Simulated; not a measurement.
# Na2Gd2S4, PBE +U: a self-consistent calculation at fixed positions

Program: an electronic-structure code (development build), plane waves with its own PAW datasets. The cell is strained, with displaced atoms. It was generated, and needn't be a real material.

## Input

Lengths are in Å, energies in eV and positions fractional. Keys for the starting density, mixing and convergence are left out.

```yaml
crystal:
  lattice:
    - [6.109166, 3.544984, 0.032199]
    - [-2.02308, 3.521932, 0.124745]
    - [-2.106285, 1.36423, 6.723704]
  atoms:
    - { symbol: Na, position: [0.009086, 0.989542, 0.008896] }
    - { symbol: Na, position: [0.495215, 0.517864, 0.999828] }
    - { symbol: Gd, position: [0.259721, 0.249072, 0.5036], spin: 7.0 }
    - { symbol: Gd, position: [0.744399, 0.754643, 0.506695], spin: -7.0 }
    - { symbol: S, position: [0.125339, 0.634989, 0.732938] }
    - { symbol: S, position: [0.630729, 0.140935, 0.746] }
    - { symbol: S, position: [0.382704, 0.860201, 0.273871] }
    - { symbol: S, position: [0.868087, 0.357435, 0.259453] }
kpoints:
  mp_grid: { grid: [3, 5, 3], shift: [0.0, 0.0, 0.5] }
magnetization:
  spin_polarized: true
scf:
  occupations: { method: gaussian, width: 0.0317 }
hamiltonian:
  pseudopotentials: { kind: paw }
  xc: pbe
  hubbard:
    projectors: all-electron-ortho-atomic
    sites: [{ species: Gd, l: f, u: 7.43, j: 0.47 }]
basis:
  ecutwfc: 420
```

## Result

- Free energy: -25259.5445 eV per cell, -3157.4431 eV per atom (its zero depends on the PAW datasets)
- Energy extrapolated to zero smearing: -25259.5445 eV per cell
- Valence electrons: 78
- k-points at the start of the run: 23
- Spin: collinear
- Total spin moment of the cell: about 0.0 μB

Electrons near each atom are the smooth valence density's integral over a sphere (radii in Å: Na 1.40, Gd 1.40, S 1.32). The spheres may overlap, only waves up to 11 Å⁻¹ are summed, and the values aren't ionic charges. The spin moments are the program's own, from other spheres that don't overlap.

| Atom | Electrons | Spin moment, μB |
|---|---|---|
| Na 1 | 8.24 | 0.00 |
| Na 2 | 8.25 | 0.00 |
| Gd 3 | 15.59 | 6.98 |
| Gd 4 | 15.60 | -6.98 |
| S 5 | 5.37 | -0.02 |
| S 6 | 5.38 | 0.01 |
| S 7 | 5.40 | -0.01 |
| S 8 | 5.34 | 0.01 |

Long-wave Fourier components of the smooth valence density, as its integral over the cell times exp(-iG·r), in electrons:

| h k l | d, Å | Re | Im |
|---|---|---|---|
| 1 0 0 | 6.966 | -1.71 | -0.20 |
| 0 0 1 | 6.657 | -16.4 | 0.58 |
| 1 0 -1 | 5.268 | 1.49 | -0.01 |
| 1 0 1 | 4.458 | 1.27 | -0.32 |
| 0 1 1 | 3.948 | -0.62 | 0.27 |
| 0 1 0 | 3.815 | 0.40 | 1.15 |
| 1 -1 -1 | 3.487 | -9.11 | -0.21 |
| 2 0 0 | 3.483 | -9.28 | 0.20 |
| 1 1 0 | 3.436 | -7.57 | 0.06 |
| 1 1 1 | 3.385 | 23.6 | -1.94 |
| 0 0 2 | 3.329 | 23.9 | -1.74 |
| 2 0 -1 | 3.320 | 23.5 | 0.18 |
| 1 -1 0 | 3.263 | 23.5 | 0.37 |
| 1 0 -2 | 3.218 | -1.42 | 0.49 |

This state isn't known to be the ground state.
